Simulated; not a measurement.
# Li3CeCd2, a composed functional: a self-consistent calculation at fixed positions

Program: an electronic-structure code (development build), plane waves with its own PAW datasets. The cell is a known structure type with other elements put in, at an estimated volume. It was generated, and needn't be a real material.

## Input

Lengths are in Å, energies in eV and positions fractional. Keys for the starting density, mixing and convergence are left out.

```yaml
crystal:
  lattice:
    - [2.254278, 3.904521, 0.0]
    - [-2.254278, 3.904521, 0.0]
    - [0.0, 0.0, 7.205211]
  atoms:
    - { symbol: Li, position: [0.3333, 0.3334, 0.647] }
    - { symbol: Li, position: [0.6667, 0.6666, 0.353] }
    - { symbol: Li, position: [0.0, 0.0, 0.5] }
    - { symbol: Ce, position: [0.0, 0.0, 0.0] }
    - { symbol: Cd, position: [0.3333, 0.3334, 0.25328] }
    - { symbol: Cd, position: [0.6667, 0.6666, 0.74672] }
kpoints:
  mp_grid: { grid: [3, 3, 2], shift: [0, 0, 0] }
magnetization:
  spin_polarized: false
scf:
  occupations: { method: fermi_dirac }
hamiltonian:
  pseudopotentials: { kind: paw }
  xc:
    exchange: pbe
    correlation: pbe
    exx: { coeff: 0.395, omega: 0.254 }
basis:
  ecutwfc: 420
```

## Result

The hybrid ran on the mesh above. Its free energy and density were then corrected to a 5×5×3 mesh, by adding the change that a PBE run showed between the two meshes.

- Free energy: -23715.1040 eV per cell, -3952.5173 eV per atom (its zero depends on the PAW datasets)
- Valence electrons: 61
- k-points at the start of the run: 8
- Spin: not polarised

Electrons near each atom are the smooth valence density's integral over a sphere (radii in Å: Li 1.40, Ce 1.40, Cd 1.40). The spheres may overlap, only waves up to 11 Å⁻¹ are summed, and the values aren't ionic charges.

| Atom | Electrons |
|---|---|
| Li 1 | 2.76 |
| Li 2 | 2.76 |
| Li 3 | 2.65 |
| Ce 4 | 9.15 |
| Cd 5 | 18.84 |
| Cd 6 | 18.84 |

Long-wave Fourier components of the smooth valence density, as its integral over the cell times exp(-iG·r), in electrons:

| h k l | d, Å | Re | Im |
|---|---|---|---|
| 0 0 1 | 7.205 | 3.25 | 0.00 |
| 0 1 0 | 3.905 | -9.24 | 0.00 |
| 1 0 0 | 3.905 | -9.22 | 0.00 |
| 1 1 0 | 3.905 | -9.22 | 0.00 |
| 0 0 2 | 3.603 | -23.2 | 0.00 |
| 0 1 1 | 3.433 | -17.7 | 0.00 |
| 0 1 -1 | 3.433 | 27.4 | 0.00 |
| 1 0 1 | 3.433 | -17.7 | 0.00 |
| 1 0 -1 | 3.433 | 27.4 | 0.00 |
| 1 1 1 | 3.433 | 27.4 | 0.00 |
| 1 1 -1 | 3.433 | -17.7 | 0.00 |
| 0 1 2 | 2.648 | 15.9 | 0.00 |
| 0 1 -2 | 2.648 | 19.8 | 0.00 |
| 1 0 2 | 2.648 | 15.8 | 0.00 |

This state isn't known to be the ground state.
